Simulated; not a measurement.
# TaAsSb, PBE: a self-consistent calculation at fixed positions

Program: an electronic-structure code (development build), plane waves with its own PAW datasets. The cell is a known structure type with other elements put in, then strained and with its atoms displaced. It was generated, and needn't be a real material.

## Input

Lengths are in Å, energies in eV and positions fractional. Keys for the starting density, mixing and convergence are left out.

```yaml
crystal:
  lattice:
    - [-0.006482, 3.189294, 3.199443]
    - [3.268238, -0.057272, 3.250233]
    - [3.267349, 3.239194, -0.056383]
  atoms:
    - { symbol: Ta, position: [0.571855, 0.492852, 0.497052] }
    - { symbol: As, position: [0.326828, 0.347249, 0.200812] }
    - { symbol: Sb, position: [0.912172, 0.103816, 0.999103] }
kpoints:
  mp_grid: { grid: [5, 5, 5], shift: [0.5, 0.5, 0.0] }
magnetization:
  spin_polarized: false
scf:
  occupations: { method: fermi_dirac, width: 0.1301 }
  lower_state_search: "off"
hamiltonian:
  pseudopotentials: { kind: paw }
  xc: pbe
basis:
  ecutwfc: 420
```

## Result

- Free energy: -21269.1671 eV per cell, -7089.7224 eV per atom (its zero depends on the PAW datasets)
- Energy extrapolated to zero smearing: -21269.0888 eV per cell
- Valence electrons: 43
- k-points at the start of the run: 63
- Spin: not polarised

Electrons near each atom are the smooth valence density's integral over a sphere (radii in Å: Ta 1.40, As 1.40, Sb 1.40). The spheres may overlap, only waves up to 11 Å⁻¹ are summed, and the values aren't ionic charges.

| Atom | Electrons |
|---|---|
| Ta 1 | 11.09 |
| As 2 | 14.57 |
| Sb 3 | 13.44 |

Long-wave Fourier components of the smooth valence density, as its integral over the cell times exp(-iG·r), in electrons:

| h k l | d, Å | Re | Im |
|---|---|---|---|
| 0 1 0 | 3.801 | -6.48 | -16.2 |
| 0 0 1 | 3.800 | 5.76 | -11.0 |
| 1 0 0 | 3.722 | -3.69 | -1.07 |
| 1 1 1 | 3.712 | 10.8 | 10.1 |
| 0 1 1 | 3.271 | 4.59 | -2.04 |
| 1 1 0 | 3.252 | 11.1 | 5.65 |
| 1 0 1 | 3.242 | 3.98 | 3.79 |
| 0 1 -1 | 2.334 | 15.2 | -10.7 |
| 1 0 -1 | 2.308 | 15.6 | -4.33 |
| 1 -1 0 | 2.305 | 14.6 | 5.31 |
| 1 2 1 | 2.304 | 10.8 | -14.3 |
| 1 1 2 | 2.300 | 18.2 | -5.96 |
| 2 1 1 | 2.259 | 11.2 | -7.92 |
| 1 1 -1 | 1.980 | -4.35 | -0.35 |

This state isn't known to be the ground state.
